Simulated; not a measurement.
# Pb4Fe3O8Cl, a composed functional: a self-consistent calculation at fixed positions

Program: an electronic-structure code (development build), plane waves with its own PAW datasets. The cell matches entry 9009448 of the Crystallography Open Database, at 1.018 times its volume per atom.

## Input

Lengths are in Å, energies in eV and positions fractional. Keys for the starting density, mixing and convergence are left out.

```yaml
crystal:
  lattice:
    - [3.94383383, 0.0, 0.0]
    - [0.0, 3.94383383, 0.0]
    - [0.0, 0.0, 15.40308568]
  atoms:
    - { symbol: Pb, position: [0.0, 0.0, 0.0] }
    - { symbol: Pb, position: [0.0, 0.0, 0.237] }
    - { symbol: Pb, position: [0.0, 0.0, 0.501] }
    - { symbol: Pb, position: [0.0, 0.0, 0.745] }
    - { symbol: Fe, position: [0.5, 0.5, 0.363] }
    - { symbol: Fe, position: [0.5, 0.5, 0.619] }
    - { symbol: Fe, position: [0.5, 0.5, 0.87] }
    - { symbol: O, position: [0.5, 0.0, 0.339] }
    - { symbol: O, position: [0.0, 0.5, 0.339] }
    - { symbol: O, position: [0.5, 0.5, 0.478] }
    - { symbol: O, position: [0.5, 0.0, 0.607] }
    - { symbol: O, position: [0.0, 0.5, 0.607] }
    - { symbol: O, position: [0.5, 0.5, 0.747] }
    - { symbol: O, position: [0.5, 0.0, 0.915] }
    - { symbol: O, position: [0.0, 0.5, 0.915] }
    - { symbol: Cl, position: [0.5, 0.5, 0.121] }
kpoints:
  mp_grid: { grid: [5, 5, 2], shift: [0.5, 0.5, 0.5] }
magnetization:
  spin_polarized: false
scf:
  occupations: { method: fermi_dirac }
  lower_state_search: "off"
hamiltonian:
  pseudopotentials: { kind: paw }
  xc: { exchange: r2scan, correlation: pbe }
basis:
  ecutwfc: 500
```

## Result

- Free energy: -66760.3238 eV per cell, -4172.5202 eV per atom (its zero depends on the PAW datasets)
- Energy extrapolated to zero smearing: -66760.0964 eV per cell
- Valence electrons: 159
- k-points at the start of the run: 6
- Spin: not polarised

Electrons near each atom are the smooth valence density's integral over a sphere (radii in Å: Pb 1.40, Fe 1.40, O 0.95, Cl 1.28). The spheres may overlap, only waves up to 11 Å⁻¹ are summed, and the values aren't ionic charges.

| Atom | Electrons |
|---|---|
| Pb 1 | 11.90 |
| Pb 2 | 11.78 |
| Pb 3 | 11.74 |
| Pb 4 | 11.66 |
| Fe 5 | 16.26 |
| Fe 6 | 16.10 |
| Fe 7 | 15.73 |
| O 8 | 5.64 |
| O 9 | 5.64 |
| O 10 | 5.65 |
| O 11 | 5.67 |
| O 12 | 5.67 |
| O 13 | 5.66 |
| O 14 | 5.65 |
| O 15 | 5.65 |
| Cl 16 | 6.22 |

Long-wave Fourier components of the smooth valence density, as the integral over the cell of the density times exp(-iG·r), in electrons:

| h k l | d, Å | Re | Im |
|---|---|---|---|
| 0 0 1 | 15.403 | -16.8 | 14.1 |
| 0 0 2 | 7.702 | 1.46 | 16.1 |
| 0 0 3 | 5.134 | 15.1 | 20.0 |
| 0 1 0 | 3.944 | -15.9 | 0.00 |
| 1 0 0 | 3.944 | -15.9 | 0.00 |
| 0 0 4 | 3.851 | -17.5 | -4.70 |
| 0 1 1 | 3.821 | 11.1 | -9.49 |
| 0 1 -1 | 3.821 | 11.1 | 9.49 |
| 1 0 1 | 3.821 | 11.1 | -9.49 |
| 1 0 -1 | 3.821 | 11.1 | 9.49 |
| 0 1 2 | 3.510 | 1.89 | -11.0 |
| 0 1 -2 | 3.510 | 1.89 | 11.0 |
| 1 0 2 | 3.510 | 1.89 | -11.0 |
| 1 0 -2 | 3.510 | 1.89 | 11.0 |

This state isn't known to be the ground state. Spin polarisation was switched off, and a magnetic state may lie much lower.
